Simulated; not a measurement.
# Cl2Li2O4H8, PBE: a self-consistent calculation at fixed positions

Program: an electronic-structure code (development build), plane waves with its own PAW datasets. The cell is a known structure type with other elements put in, then strained and with its atoms displaced. It was generated, and needn't be a real material.

## Input

Lengths are in Å, energies in eV and positions fractional. Keys for the starting density, mixing and convergence are left out.

```yaml
crystal:
  lattice:
    - [5.043561, 0.038095, -0.029983]
    - [2.559769, 5.423833, -0.121001]
    - [0.830832, 2.421824, 5.561303]
  atoms:
    - { symbol: Cl, position: [0.255073, 0.126287, 0.232713] }
    - { symbol: Cl, position: [0.755622, 0.870458, 0.771616] }
    - { symbol: Li, position: [0.316271, 0.367924, 0.483703] }
    - { symbol: Li, position: [0.684883, 0.628188, 0.514018] }
    - { symbol: O, position: [0.989278, 0.719982, 0.293838] }
    - { symbol: O, position: [0.018305, 0.27997, 0.702702] }
    - { symbol: O, position: [0.611094, 0.48648, 0.288305] }
    - { symbol: O, position: [0.387091, 0.520284, 0.715106] }
    - { symbol: H, position: [0.971668, 0.865361, 0.317378] }
    - { symbol: H, position: [0.019595, 0.139532, 0.683322] }
    - { symbol: H, position: [0.816625, 0.363815, 0.30791] }
    - { symbol: H, position: [0.19698, 0.62172, 0.703658] }
    - { symbol: H, position: [0.587666, 0.622373, 0.134423] }
    - { symbol: H, position: [0.414968, 0.379654, 0.860654] }
    - { symbol: H, position: [0.966679, 0.786398, 0.120855] }
    - { symbol: H, position: [0.026533, 0.226109, 0.869646] }
kpoints:
  mp_grid: { grid: [4, 4, 3], shift: [0.0, 0.5, 0.5] }
magnetization:
  spin_polarized: false
scf:
  occupations: { method: fermi_dirac }
  lower_state_search: "off"
hamiltonian:
  pseudopotentials: { kind: paw }
  xc: pbe
basis:
  ecutwfc: 420
```

## Result

- Free energy: -4973.5610 eV per cell, -310.8476 eV per atom (its zero depends on the PAW datasets)
- Energy extrapolated to zero smearing: -4973.5610 eV per cell
- Valence electrons: 52
- k-points at the start of the run: 24
- Spin: not polarised

Electrons near each atom are the smooth valence density's integral over a sphere (radii in Å: Cl 1.28, Li 1.40, O 0.95, H 0.66). The spheres may overlap, only waves up to 11 Å⁻¹ are summed, and the values aren't ionic charges.

| Atom | Electrons |
|---|---|
| Cl 1 | 6.23 |
| Cl 2 | 6.24 |
| Li 3 | 3.36 |
| Li 4 | 3.38 |
| O 5 | 6.09 |
| O 6 | 6.13 |
| O 7 | 6.06 |
| O 8 | 6.16 |
| H 9 | 1.23 |
| H 10 | 1.27 |
| H 11 | 1.06 |
| H 12 | 1.33 |
| H 13 | 1.09 |
| H 14 | 1.16 |
| H 15 | 1.03 |
| H 16 | 1.11 |

Long-wave Fourier components of the smooth valence density, as its integral over the cell times exp(-iG·r), in electrons:

| h k l | d, Å | Re | Im |
|---|---|---|---|
| 0 0 1 | 5.612 | -8.24 | -0.01 |
| 0 1 0 | 5.000 | -9.35 | 0.23 |
| 0 1 1 | 4.732 | 9.31 | 0.13 |
| 1 0 0 | 4.540 | 2.61 | -0.26 |
| 1 1 0 | 4.400 | -1.76 | 0.10 |
| 1 1 1 | 4.082 | -3.26 | 0.46 |
| 1 0 -1 | 3.614 | 0.32 | -0.13 |
| 1 0 1 | 3.451 | 0.16 | 0.34 |
| 0 1 -1 | 3.181 | 2.12 | 0.38 |
| 1 1 -1 | 3.060 | 0.98 | 0.23 |
| 0 1 2 | 2.977 | -1.24 | -0.35 |
| 1 2 1 | 2.936 | 2.01 | -0.36 |
| 1 -1 0 | 2.824 | 14.5 | 0.06 |
| 1 -1 -1 | 2.813 | 17.0 | -0.20 |

This state isn't known to be the ground state.
